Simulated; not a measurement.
# Ba3Cu2W2O12, a composed functional: a self-consistent calculation at fixed positions

Program: an electronic-structure code (development build), plane waves with its own PAW datasets. The cell is a crystal's, with a point defect. It was generated, and needn't be a real material.

## Input

Lengths are in Å, energies in eV and positions fractional. Keys for the starting density, mixing and convergence are left out.

```yaml
crystal:
  lattice:
    - [-2.701297, 8.282105, 4.345772]
    - [5.549718, 0.072771, -0.045865]
    - [2.846838, 2.827863, -4.381815]
  atoms:
    - { symbol: Ba, position: [0.371389, 0.229759, 0.886978] }
    - { symbol: Ba, position: [0.873738, 0.247431, 0.376513] }
    - { symbol: Ba, position: [0.623751, 0.742173, 0.12835] }
    - { symbol: Cu, position: [0.999451, 0.99087, 0.999734] }
    - { symbol: Cu, position: [0.500989, 0.982472, 0.505031] }
    - { symbol: W, position: [0.250377, 0.491683, 0.267817] }
    - { symbol: W, position: [0.742487, 0.491903, 0.739737] }
    - { symbol: O, position: [0.120128, 0.269144, 0.126206] }
    - { symbol: O, position: [0.606384, 0.27012, 0.620679] }
    - { symbol: O, position: [0.129149, 0.766531, 0.124967] }
    - { symbol: O, position: [0.632707, 0.764896, 0.618871] }
    - { symbol: O, position: [0.371864, 0.691502, 0.389533] }
    - { symbol: O, position: [0.871019, 0.727795, 0.859934] }
    - { symbol: O, position: [0.367472, 0.229609, 0.376415] }
    - { symbol: O, position: [0.865928, 0.235142, 0.86858] }
    - { symbol: O, position: [0.136265, 0.282374, 0.591783] }
    - { symbol: O, position: [0.637147, 0.291357, 0.079216] }
    - { symbol: O, position: [0.361757, 0.70642, 0.91537] }
    - { symbol: O, position: [0.846688, 0.696593, 0.443886] }
kpoints:
  mp_grid: { grid: [2, 4, 4], shift: [0.0, 0.0, 0.0] }
magnetization:
  spin_polarized: false
scf:
  occupations: { method: fermi_dirac }
  lower_state_search: "off"
hamiltonian:
  pseudopotentials: { kind: paw }
  xc: { exchange: { slater: 0.9, rpbe: 0.1 }, correlation: lyp }
total_charge: 1
basis:
  ecutwfc: 420
```

## Result

- Free energy: -57026.2202 eV per cell, -3001.3800 eV per atom (its zero depends on the PAW datasets)
- Energy extrapolated to zero smearing: -57025.9474 eV per cell
- Valence electrons: 167
- k-points at the start of the run: 20
- Spin: not polarised

Electrons near each atom are the smooth valence density's integral over a sphere (radii in Å: Ba 1.40, Cu 1.40, W 1.40, O 0.95). The spheres may overlap, only waves up to 11 Å⁻¹ are summed, and the values aren't ionic charges.

| Atom | Electrons |
|---|---|
| Ba 1 | 7.35 |
| Ba 2 | 7.34 |
| Ba 3 | 7.36 |
| Cu 4 | 18.63 |
| Cu 5 | 18.72 |
| W 6 | 13.49 |
| W 7 | 13.89 |
| O 8 | 5.50 |
| O 9 | 5.66 |
| O 10 | 5.55 |
| O 11 | 5.68 |
| O 12 | 5.73 |
| O 13 | 5.58 |
| O 14 | 5.59 |
| O 15 | 5.59 |
| O 16 | 5.54 |
| O 17 | 5.63 |
| O 18 | 5.52 |
| O 19 | 5.76 |

Long-wave Fourier components of the smooth valence density, as its integral over the cell times exp(-iG·r), in electrons:

| h k l | d, Å | Re | Im |
|---|---|---|---|
| 1 0 0 | 9.336 | -7.42 | 6.27 |
| 0 0 1 | 5.154 | 1.56 | -2.44 |
| 0 1 1 | 4.842 | 6.06 | 4.05 |
| 1 -1 0 | 4.713 | 6.38 | 4.69 |
| 1 -1 -1 | 4.712 | 6.81 | -8.33 |
| 1 0 1 | 4.694 | 8.37 | -6.44 |
| 2 0 0 | 4.668 | 7.56 | 4.82 |
| 0 1 0 | 4.643 | 6.00 | -4.74 |
| 1 0 -1 | 4.349 | 57.3 | -0.26 |
| 1 1 1 | 3.977 | 54.7 | 0.98 |
| 2 -1 0 | 3.875 | 53.5 | -1.42 |
| 2 -1 -1 | 3.770 | -3.42 | -4.75 |
| 1 1 0 | 3.761 | -3.02 | -4.43 |
| 2 0 1 | 3.626 | -2.11 | -2.77 |

This state isn't known to be the ground state.
